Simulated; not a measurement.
# BPrPd3, r2SCAN: a self-consistent calculation at fixed positions

Program: an electronic-structure code (development build), plane waves with its own PAW datasets. The cell is strained, with displaced atoms. It was generated, and needn't be a real material.

## Input

Lengths are in Å, energies in eV and positions fractional. Keys for the starting density, mixing and convergence are left out.

```yaml
crystal:
  lattice:
    - [4.219129, 0.061715, -0.037396]
    - [0.061715, 4.262038, 0.046608]
    - [-0.037396, 0.046608, 4.244551]
  atoms:
    - { symbol: B, position: [0.468589, 0.504426, 0.477561] }
    - { symbol: Pr, position: [0.986705, 0.009285, 0.015693] }
    - { symbol: Pd, position: [0.985713, 0.520621, 0.519023] }
    - { symbol: Pd, position: [0.495814, 0.006101, 0.491598] }
    - { symbol: Pd, position: [0.500042, 0.495584, 0.006244] }
kpoints:
  mp_grid: { grid: [4, 4, 4], shift: [0.0, 0.0, 0.0] }
magnetization:
  spin_polarized: true
scf:
  occupations: { method: tetrahedron }
hamiltonian:
  pseudopotentials: { kind: paw }
  xc: r2scan
basis:
  ecutwfc: 500
```

## Result

- Free energy: -28064.9039 eV per cell, -5612.9808 eV per atom (its zero depends on the PAW datasets)
- Valence electrons: 70
- k-points at the start of the run: 36
- Spin: collinear
- Total spin moment of the cell: about 2.1 μB

Electrons near each atom are the smooth valence density's integral over a sphere (radii in Å: B 1.15, Pr 1.40, Pd 1.40). The spheres may overlap, only waves up to 11 Å⁻¹ are summed, and the values aren't ionic charges. The spin moments are the program's own, from other spheres that don't overlap.

| Atom | Electrons | Spin moment, μB |
|---|---|---|
| B 1 | 3.25 | -0.01 |
| Pr 2 | 10.54 | 2.11 |
| Pd 3 | 17.62 | -0.01 |
| Pd 4 | 17.61 | -0.02 |
| Pd 5 | 17.63 | -0.02 |

Long-wave Fourier components of the smooth valence density, as its integral over the cell times exp(-iG·r), in electrons:

| h k l | d, Å | Re | Im |
|---|---|---|---|
| 0 1 0 | 4.260 | -8.04 | 0.48 |
| 0 0 1 | 4.243 | -8.05 | -0.72 |
| 1 0 0 | 4.217 | -8.18 | 1.19 |
| 1 1 0 | 3.042 | -4.73 | 1.35 |
| 0 1 1 | 3.040 | -5.15 | -3.67 |
| 1 0 -1 | 3.019 | -4.55 | -2.11 |
| 0 1 -1 | 2.973 | -4.67 | 0.14 |
| 1 0 1 | 2.964 | -4.84 | 2.12 |
| 1 -1 0 | 2.954 | -4.54 | -2.50 |
| 1 1 1 | 2.476 | 32.3 | -1.89 |
| 1 1 -1 | 2.469 | 32.2 | 1.27 |
| 1 -1 -1 | 2.457 | 31.4 | 4.33 |
| 1 -1 1 | 2.393 | 31.0 | 1.23 |
| 0 2 0 | 2.130 | 27.4 | -2.61 |

This state isn't known to be the ground state. An open f shell has many self-consistent states, and a run often ends in a higher one.
